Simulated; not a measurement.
# Sn2Se6C4, PBE: a self-consistent calculation at fixed positions

Program: an electronic-structure code (development build), plane waves with its own PAW datasets. The cell is a known structure type with other elements put in, then strained and with its atoms displaced. It was generated, and needn't be a real material.

## Input

Lengths are in Å, energies in eV and positions fractional. Keys for the starting density, mixing and convergence are left out.

```yaml
crystal:
  lattice:
    - [-0.099208, 7.114658, 0.013411]
    - [6.055049, -3.643435, -0.117951]
    - [3.952019, -0.067352, -6.556206]
  atoms:
    - { symbol: Sn, position: [0.16039, 0.481018, 0.849001] }
    - { symbol: Sn, position: [0.324074, 0.494232, 0.344629] }
    - { symbol: Se, position: [0.18374, 0.205107, 0.732498] }
    - { symbol: Se, position: [0.020943, 0.194659, 0.244644] }
    - { symbol: Se, position: [0.524726, 0.886747, 0.716861] }
    - { symbol: Se, position: [0.334853, 0.869373, 0.218336] }
    - { symbol: Se, position: [0.854047, 0.523547, 0.764246] }
    - { symbol: Se, position: [0.6783, 0.540796, 0.241635] }
    - { symbol: C, position: [0.508931, 0.12231, 0.841087] }
    - { symbol: C, position: [0.62898, 0.12877, 0.335457] }
    - { symbol: C, position: [0.788323, 0.758051, 0.896815] }
    - { symbol: C, position: [0.969513, 0.752365, 0.399578] }
kpoints:
  mp_grid: { grid: [3, 4, 3], shift: [0.5, 0.5, 0.5] }
magnetization:
  spin_polarized: false
scf:
  occupations: { method: fermi_dirac }
  lower_state_search: "off"
hamiltonian:
  pseudopotentials: { kind: paw }
  xc: pbe
basis:
  ecutwfc: 420
```

## Result

- Free energy: -45845.9674 eV per cell, -3820.4973 eV per atom (its zero depends on the PAW datasets)
- Energy extrapolated to zero smearing: -45845.8650 eV per cell
- Valence electrons: 140
- k-points at the start of the run: 18
- Spin: not polarised

Electrons near each atom are the smooth valence density's integral over a sphere (radii in Å: Sn 1.40, Se 1.40, C 1.06). The spheres may overlap, only waves up to 11 Å⁻¹ are summed, and the values aren't ionic charges.

| Atom | Electrons |
|---|---|
| Sn 1 | 12.55 |
| Sn 2 | 12.58 |
| Se 3 | 14.93 |
| Se 4 | 14.94 |
| Se 5 | 14.95 |
| Se 6 | 14.97 |
| Se 7 | 14.94 |
| Se 8 | 14.91 |
| C 9 | 3.16 |
| C 10 | 3.09 |
| C 11 | 3.14 |
| C 12 | 3.12 |

Long-wave Fourier components of the smooth valence density, as its integral over the cell times exp(-iG·r), in electrons:

| h k l | d, Å | Re | Im |
|---|---|---|---|
| 0 0 1 | 6.482 | 1.16 | -0.32 |
| 1 -1 0 | 5.891 | -1.40 | 13.7 |
| 1 0 0 | 5.768 | 0.44 | -14.5 |
| 0 1 1 | 5.754 | 0.88 | 1.14 |
| 1 -1 -1 | 5.245 | -4.68 | 7.14 |
| 1 0 1 | 5.140 | 3.63 | 7.69 |
| 0 1 0 | 5.085 | -15.9 | -1.45 |
| 1 -1 1 | 3.810 | -5.98 | -11.3 |
| 0 1 2 | 3.798 | 7.92 | -16.8 |
| 1 0 -1 | 3.783 | 6.31 | -4.59 |
| 2 -1 0 | 3.556 | 48.6 | 0.65 |
| 1 -2 -1 | 3.531 | 14.3 | -45.7 |
| 1 1 1 | 3.447 | -14.4 | -49.8 |
| 1 -1 -2 | 3.306 | 7.00 | -6.59 |

This state isn't known to be the ground state.
